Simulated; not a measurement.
# S2Ni2, PBE: a self-consistent calculation at fixed positions

Program: an electronic-structure code (development build), plane waves with its own PAW datasets. The cell is a known structure type with other elements put in, at an estimated volume. It was generated, and needn't be a real material.

## Input

Lengths are in Å, energies in eV and positions fractional. Keys for the starting density, mixing and convergence are left out.

```yaml
crystal:
  lattice:
    - [1.865388, 3.230943, 0.0]
    - [-1.865388, 3.230943, 0.0]
    - [0.0, 0.0, 4.880797]
  atoms:
    - { symbol: S, position: [0.3333, 0.3334, 0.25] }
    - { symbol: S, position: [0.6666, 0.6667, 0.75] }
    - { symbol: Ni, position: [0.0, 0.0, 0.0], spin: 1.36, spin_axis: [-0.09613, 0.92166, -0.37591] }
    - { symbol: Ni, position: [0.0, 0.0, 0.5], spin: 1.36, spin_axis: [-0.59704, 0.15957, -0.78618] }
kpoints:
  mp_grid: { grid: [6, 6, 4], shift: [0.0, 0.0, 0.5] }
magnetization:
  noncollinear: true
  spin_orbit: false
scf:
  occupations: { method: fermi_dirac, width: 0.0651 }
hamiltonian:
  pseudopotentials: { kind: paw }
  xc: pbe
basis:
  ecutwfc: 420
```

## Result

The moments were held by a constraint that the input above leaves out: spin_locking {"lock_directions": true}.

- Free energy: -13484.2212 eV per cell, -3371.0553 eV per atom (its zero depends on the PAW datasets)
- Energy extrapolated to zero smearing: -13484.1907 eV per cell
- Valence electrons: 48
- k-points at the start of the run: 26
- Spin: spinor wavefunctions
- Total spin moment of the cell: about (-0.2, 0.3, -0.3) μB

Electrons near each atom are the smooth valence density's integral over a sphere (radii in Å: S 1.32, Ni 1.38). The spheres may overlap, only waves up to 11 Å⁻¹ are summed, and the values aren't ionic charges. The spin moments are the program's own, under a smooth weight round each atom that overlaps its neighbours', so an atom can show some of a neighbour's spin and they needn't add up to the total.

| Atom | Electrons | Spin moment (x, y, z), μB |
|---|---|---|
| S 1 | 5.30 | -0.01, 0.02, -0.03 |
| S 2 | 5.30 | -0.01, 0.02, -0.03 |
| Ni 3 | 17.65 | -0.02, 0.17, -0.07 |
| Ni 4 | 17.65 | -0.11, 0.03, -0.14 |

Long-wave Fourier components of the smooth valence density, as its integral over the cell times exp(-iG·r), in electrons:

| h k l | d, Å | Re | Im |
|---|---|---|---|
| 0 1 0 | 3.231 | 25.2 | 0.00 |
| 1 0 0 | 3.231 | 25.2 | 0.00 |
| 1 1 0 | 3.231 | 25.2 | 0.00 |
| 0 1 1 | 2.694 | -3.59 | 0.00 |
| 0 1 -1 | 2.694 | 3.59 | 0.00 |
| 1 0 1 | 2.694 | -3.59 | 0.00 |
| 1 0 -1 | 2.694 | 3.59 | 0.00 |
| 1 1 1 | 2.694 | 3.59 | 0.00 |
| 1 1 -1 | 2.694 | -3.59 | 0.00 |
| 0 0 2 | 2.440 | 21.0 | 0.00 |
| 0 1 2 | 1.947 | 21.1 | 0.00 |
| 0 1 -2 | 1.947 | 21.1 | 0.00 |
| 1 0 2 | 1.947 | 21.1 | 0.00 |
| 1 0 -2 | 1.947 | 21.1 | 0.00 |
